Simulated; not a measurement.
# Se6P2Hg2, r2SCAN: a self-consistent calculation at fixed positions

Program: an electronic-structure code (development build), plane waves with its own PAW datasets. The cell is a known structure type with other elements put in, then strained and with its atoms displaced. It was generated, and needn't be a real material.

## Input

Lengths are in Å, energies in eV and positions fractional. Keys for the starting density, mixing and convergence are left out.

```yaml
crystal:
  lattice:
    - [6.591655, 0.087429, 0.178847]
    - [-3.139442, 5.732744, 0.192901]
    - [-1.871072, -1.757257, 6.860963]
  atoms:
    - { symbol: Se, position: [0.072013, 0.300191, 0.195735] }
    - { symbol: Se, position: [0.979466, 0.735766, 0.83547] }
    - { symbol: Se, position: [0.308703, 0.239746, 0.743443] }
    - { symbol: Se, position: [0.691646, 0.759578, 0.266361] }
    - { symbol: Se, position: [0.54062, 0.126792, 0.252317] }
    - { symbol: Se, position: [0.520363, 0.937333, 0.759422] }
    - { symbol: P, position: [0.482872, 0.474964, 0.352103] }
    - { symbol: P, position: [0.554617, 0.572119, 0.649165] }
    - { symbol: Hg, position: [0.887859, 0.243249, 0.659679] }
    - { symbol: Hg, position: [0.093166, 0.709155, 0.329662] }
kpoints:
  mp_grid: { grid: [3, 3, 3], shift: [0.5, 0.0, 0.0] }
magnetization:
  spin_polarized: false
scf:
  occupations: { method: fermi_dirac }
  lower_state_search: "off"
hamiltonian:
  pseudopotentials: { kind: paw }
  xc: r2scan
basis:
  ecutwfc: 500
```

## Result

- Free energy: -62041.3042 eV per cell, -6204.1304 eV per atom (its zero depends on the PAW datasets)
- Energy extrapolated to zero smearing: -62041.2830 eV per cell
- Valence electrons: 146
- k-points at the start of the run: 14
- Spin: not polarised

Electrons near each atom are the smooth valence density's integral over a sphere (radii in Å: Se 1.40, P 1.39, Hg 1.40). The spheres may overlap, only waves up to 11 Å⁻¹ are summed, and the values aren't ionic charges.

| Atom | Electrons |
|---|---|
| Se 1 | 14.89 |
| Se 2 | 14.79 |
| Se 3 | 14.95 |
| Se 4 | 15.32 |
| Se 5 | 14.77 |
| Se 6 | 14.80 |
| P 7 | 5.22 |
| P 8 | 4.65 |
| Hg 9 | 18.47 |
| Hg 10 | 18.40 |

Long-wave Fourier components of the smooth valence density, as the integral over the cell of the density times exp(-iG·r), in electrons:

| h k l | d, Å | Re | Im |
|---|---|---|---|
| 0 0 1 | 6.985 | -12.2 | -1.75 |
| 0 1 0 | 5.668 | 8.53 | -3.59 |
| 1 -1 0 | 5.595 | -12.4 | 1.84 |
| 1 0 0 | 5.569 | 9.37 | 3.46 |
| 1 0 -1 | 5.162 | -0.09 | -2.10 |
| 0 1 -1 | 4.897 | -10.9 | -7.58 |
| 1 -1 -1 | 4.605 | 5.11 | -4.87 |
| 1 -1 1 | 4.162 | 7.12 | -3.08 |
| 0 1 1 | 4.030 | 16.2 | 12.5 |
| 1 0 1 | 3.836 | 3.11 | -4.58 |
| 0 0 2 | 3.492 | -76.2 | 5.30 |
| 1 0 -2 | 3.454 | 0.61 | -2.25 |
| 1 1 -1 | 3.330 | -21.7 | -0.79 |
| 0 1 -2 | 3.275 | 28.2 | 6.13 |

This state isn't known to be the ground state.
